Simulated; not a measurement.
# Co2B2Y, r2SCAN: a self-consistent calculation at fixed positions

Program: an electronic-structure code (development build), plane waves with its own PAW datasets. The cell is strained, with displaced atoms. It was generated, and needn't be a real material.

## Input

Lengths are in Å, energies in eV and positions fractional. Keys for the starting density, mixing and convergence are left out.

```yaml
crystal:
  lattice:
    - [-0.025064, 3.562767, 0.035732]
    - [3.521702, -0.025064, 0.022055]
    - [1.719442, 1.722067, -4.591758]
  atoms:
    - { symbol: Co, position: [0.679798, 0.21483, 0.501917] }
    - { symbol: Co, position: [0.218992, 0.668987, 0.52627] }
    - { symbol: B, position: [0.34853, 0.452343, 0.234262] }
    - { symbol: B, position: [0.569895, 0.588481, 0.797091] }
    - { symbol: "Y", position: [0.028066, 0.019914, 0.017642] }
kpoints:
  mp_grid: { grid: [5, 5, 4], shift: [0.5, 0.0, 0.0] }
magnetization:
  spin_polarized: false
scf:
  occupations: { method: fermi_dirac }
  lower_state_search: "off"
hamiltonian:
  pseudopotentials: { kind: paw }
  xc: r2scan
basis:
  ecutwfc: 500
```

## Result

- Free energy: -14436.5632 eV per cell, -2887.3126 eV per atom (its zero depends on the PAW datasets)
- Energy extrapolated to zero smearing: -14436.5061 eV per cell
- Valence electrons: 51
- k-points at the start of the run: 51
- Spin: not polarised

Electrons near each atom are the smooth valence density's integral over a sphere (radii in Å: Co 1.39, B 1.15, Y 1.40). The spheres may overlap, only waves up to 11 Å⁻¹ are summed, and the values aren't ionic charges.

| Atom | Electrons |
|---|---|
| Co 1 | 17.15 |
| Co 2 | 17.35 |
| B 3 | 3.06 |
| B 4 | 2.86 |
| Y 5 | 9.18 |

Long-wave Fourier components of the smooth valence density, as its integral over the cell times exp(-iG·r), in electrons:

| h k l | d, Å | Re | Im |
|---|---|---|---|
| 0 0 1 | 4.620 | -21.0 | 1.68 |
| 1 0 0 | 3.346 | 0.34 | -2.76 |
| 0 1 0 | 3.304 | -0.64 | -1.73 |
| 1 0 1 | 3.301 | 8.32 | -0.88 |
| 0 1 1 | 3.276 | 5.62 | -0.45 |
| 1 -1 0 | 2.522 | -16.0 | 1.61 |
| 1 1 1 | 2.486 | -13.0 | -14.3 |
| 1 0 -1 | 2.353 | 5.51 | 0.43 |
| 0 1 -1 | 2.333 | 8.32 | 1.99 |
| 0 0 2 | 2.310 | 22.9 | -4.20 |
| 1 0 2 | 2.307 | -1.66 | -2.21 |
| 0 1 2 | 2.304 | 4.63 | -1.60 |
| 1 -1 -1 | 2.219 | 23.7 | 0.97 |
| 1 1 0 | 2.211 | 20.0 | 12.2 |

This state isn't known to be the ground state.
